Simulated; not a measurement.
# Te4In2Zn, a composed functional: a self-consistent calculation at fixed positions

Program: an electronic-structure code (development build), plane waves with its own PAW datasets. The cell is a crystal's, with a point defect. It was generated, and needn't be a real material.

## Input

Lengths are in Å, energies in eV and positions fractional. Keys for the starting density, mixing and convergence are left out.

```yaml
crystal:
  lattice:
    - [0.079539, 6.074559, 0.051005]
    - [6.262212, 0.079539, -0.068839]
    - [3.239692, 3.026061, -6.282597]
  atoms:
    - { symbol: Te, position: [0.550308, 0.531864, 0.986158] }
    - { symbol: In, position: [0.718384, 0.240518, 0.488539] }
    - { symbol: Zn, position: [0.985711, 0.012752, 0.008769] }
    - { symbol: Te, position: [0.394293, 0.344258, 0.743906] }
    - { symbol: Te, position: [0.622548, 0.095035, 0.28677] }
    - { symbol: Te, position: [0.88772, 0.848759, 0.758307] }
    - { symbol: In, position: [0.11307, 0.632106, 0.239857] }
kpoints:
  mp_grid: { grid: [3, 3, 3], shift: [0.0, 0.0, 0.0] }
magnetization:
  spin_polarized: false
scf:
  occupations: { method: fermi_dirac }
  lower_state_search: "off"
hamiltonian:
  pseudopotentials: { kind: paw }
  xc: { exchange: r2scan, correlation: pbesol }
basis:
  ecutwfc: 500
```

## Result

- Free energy: -42586.2697 eV per cell, -6083.7528 eV per atom (its zero depends on the PAW datasets)
- Energy extrapolated to zero smearing: -42586.2159 eV per cell
- Valence electrons: 102
- k-points at the start of the run: 14
- Spin: not polarised

Electrons near each atom are the smooth valence density's integral over a sphere (radii in Å: Te 1.40, In 1.40, Zn 1.40). The spheres may overlap, only waves up to 11 Å⁻¹ are summed, and the values aren't ionic charges.

| Atom | Electrons |
|---|---|
| Te 1 | 14.33 |
| In 2 | 11.83 |
| Zn 3 | 11.20 |
| Te 4 | 14.25 |
| Te 5 | 14.34 |
| Te 6 | 14.31 |
| In 7 | 11.40 |

Long-wave Fourier components of the smooth valence density, as its integral over the cell times exp(-iG·r), in electrons:

| h k l | d, Å | Re | Im |
|---|---|---|---|
| 0 0 1 | 6.272 | 11.1 | 2.92 |
| 0 1 1 | 5.651 | -5.54 | 10.7 |
| 0 1 0 | 5.552 | 2.27 | -8.79 |
| 1 0 0 | 5.502 | -6.07 | 18.2 |
| 1 0 1 | 5.430 | 5.88 | -7.93 |
| 1 1 1 | 4.416 | 9.24 | -9.77 |
| 1 -1 0 | 4.303 | 13.7 | -6.79 |
| 1 1 2 | 3.617 | 27.4 | -42.0 |
| 1 1 0 | 3.605 | 22.9 | 37.8 |
| 1 -1 -1 | 3.594 | 23.5 | -39.8 |
| 0 1 2 | 3.513 | -0.24 | -4.62 |
| 1 -1 1 | 3.504 | 36.6 | 40.9 |
| 1 0 -1 | 3.471 | 1.76 | -4.99 |
| 0 1 -1 | 3.442 | -3.17 | 16.4 |

This state isn't known to be the ground state.
